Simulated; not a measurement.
# As2Rb2Mn2, r2SCAN: a self-consistent calculation at fixed positions

Program: an electronic-structure code (development build), plane waves with its own PAW datasets. The cell is a known structure type with other elements put in, then strained and with its atoms displaced. It was generated, and needn't be a real material.

## Input

Lengths are in Å, energies in eV and positions fractional. Keys for the starting density, mixing and convergence are left out.

```yaml
crystal:
  lattice:
    - [4.700616, -0.010588, -0.115762]
    - [-0.010588, 4.761538, -0.0879]
    - [-0.20703, -0.157202, 8.480668]
  atoms:
    - { symbol: As, position: [0.98097, 0.487608, 0.198162] }
    - { symbol: As, position: [0.495578, 0.005031, 0.832802] }
    - { symbol: Rb, position: [0.015619, 0.517231, 0.632749] }
    - { symbol: Rb, position: [0.503336, 0.002074, 0.35393] }
    - { symbol: Mn, position: [0.024216, 0.029708, 0.990374] }
    - { symbol: Mn, position: [0.481422, 0.518947, 0.002902] }
kpoints:
  mp_grid: { grid: [4, 4, 2], shift: [0.0, 0.5, 0.5] }
magnetization:
  spin_polarized: false
scf:
  occupations: { method: fermi_dirac, width: 0.0105 }
  lower_state_search: "off"
hamiltonian:
  pseudopotentials: { kind: paw }
  xc: r2scan
basis:
  ecutwfc: 500
```

## Result

- Free energy: -24088.8090 eV per cell, -4014.8015 eV per atom (its zero depends on the PAW datasets)
- Energy extrapolated to zero smearing: -24088.8085 eV per cell
- Valence electrons: 78
- k-points at the start of the run: 16
- Spin: not polarised

Electrons near each atom are the smooth valence density's integral over a sphere (radii in Å: As 1.40, Rb 1.40, Mn 1.40). The spheres may overlap, only waves up to 11 Å⁻¹ are summed, and the values aren't ionic charges.

| Atom | Electrons |
|---|---|
| As 1 | 13.87 |
| As 2 | 13.93 |
| Rb 3 | 7.46 |
| Rb 4 | 7.46 |
| Mn 5 | 13.92 |
| Mn 6 | 13.88 |

Long-wave Fourier components of the smooth valence density, as the integral over the cell of the density times exp(-iG·r), in electrons:

| h k l | d, Å | Re | Im |
|---|---|---|---|
| 0 0 1 | 8.469 | 30.1 | -1.02 |
| 0 1 0 | 4.759 | -0.08 | -1.64 |
| 1 0 0 | 4.696 | -0.15 | -2.76 |
| 0 0 2 | 4.234 | 6.20 | 3.99 |
| 0 1 -1 | 4.216 | 3.27 | -15.8 |
| 1 0 -1 | 4.195 | -4.86 | 9.42 |
| 0 1 1 | 4.085 | 1.42 | 12.3 |
| 1 0 1 | 4.024 | -0.32 | -14.6 |
| 1 -1 0 | 3.353 | -9.37 | 1.86 |
| 1 1 0 | 3.333 | -9.33 | -4.64 |
| 1 0 -2 | 3.225 | -2.97 | 18.8 |
| 0 1 -2 | 3.224 | 1.45 | -25.8 |
| 1 1 -1 | 3.168 | 20.4 | -6.26 |
| 1 -1 -1 | 3.127 | 18.0 | 0.93 |

This state isn't known to be the ground state. Spin polarisation was switched off, and a magnetic state may lie much lower.
